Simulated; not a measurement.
# LuFe2O4, r2SCAN: a self-consistent calculation at fixed positions

Program: an electronic-structure code (development build), plane waves with its own PAW datasets. The cell matches entry 9007824 of the Crystallography Open Database, at 0.969 times its volume per atom.

## Input

Lengths are in Å, energies in eV and positions fractional. Keys for the starting density, mixing and convergence are left out.

```yaml
crystal:
  lattice:
    - [1.70240795, 0.98288998, 8.3390281]
    - [-1.70240795, 0.98288998, 8.3390281]
    - [0.0, -1.96577006, 8.3390281]
  atoms:
    - { symbol: Lu, position: [0.0, 0.0, 0.0] }
    - { symbol: Fe, position: [0.21518, 0.21518, 0.21518] }
    - { symbol: Fe, position: [0.78482, 0.78482, 0.78482] }
    - { symbol: O, position: [0.1281, 0.1281, 0.1281] }
    - { symbol: O, position: [0.8719, 0.8719, 0.8719] }
    - { symbol: O, position: [0.2926, 0.2926, 0.2926] }
    - { symbol: O, position: [0.7074, 0.7074, 0.7074] }
kpoints:
  mp_grid: { grid: [6, 6, 6], shift: [0.5, 0.5, 0.5] }
magnetization:
  spin_polarized: false
scf:
  occupations: { method: cold, width: 0.1115 }
  lower_state_search: "off"
hamiltonian:
  pseudopotentials: { kind: paw }
  xc: r2scan
basis:
  ecutwfc: 500
```

## Result

- Free energy: -25991.7489 eV per cell, -3713.1070 eV per atom (its zero depends on the PAW datasets)
- Energy extrapolated to zero smearing: -25991.7467 eV per cell
- Valence electrons: 81
- k-points at the start of the run: 28
- Spin: not polarised

Electrons near each atom are the smooth valence density's integral over a sphere (radii in Å: Lu 1.40, Fe 1.40, O 0.95). The spheres may overlap, only waves up to 11 Å⁻¹ are summed, and the values aren't ionic charges.

| Atom | Electrons |
|---|---|
| Lu 1 | 23.15 |
| Fe 2 | 15.94 |
| Fe 3 | 15.94 |
| O 4 | 5.67 |
| O 5 | 5.67 |
| O 6 | 5.81 |
| O 7 | 5.81 |

Long-wave Fourier components of the smooth valence density, as its integral over the cell times exp(-iG·r), in electrons:

| h k l | d, Å | Re | Im |
|---|---|---|---|
| 1 1 1 | 8.339 | 4.71 | 0.00 |
| 2 2 2 | 4.170 | 15.0 | 0.00 |
| 0 0 1 | 2.928 | 25.6 | 0.00 |
| 1 0 0 | 2.928 | 25.6 | 0.00 |
| 0 1 0 | 2.928 | 25.6 | 0.00 |
| 1 1 0 | 2.870 | -11.3 | 0.00 |
| 1 0 1 | 2.870 | -11.3 | 0.00 |
| 0 1 1 | 2.870 | -11.3 | 0.00 |
| 3 3 3 | 2.780 | 35.5 | 0.00 |
| 1 1 2 | 2.667 | 25.4 | 0.00 |
| 2 1 1 | 2.667 | 25.4 | 0.00 |
| 1 2 1 | 2.667 | 25.4 | 0.00 |
| 2 1 2 | 2.540 | 20.9 | 0.00 |
| 2 2 1 | 2.540 | 20.9 | 0.00 |

This state isn't known to be the ground state.
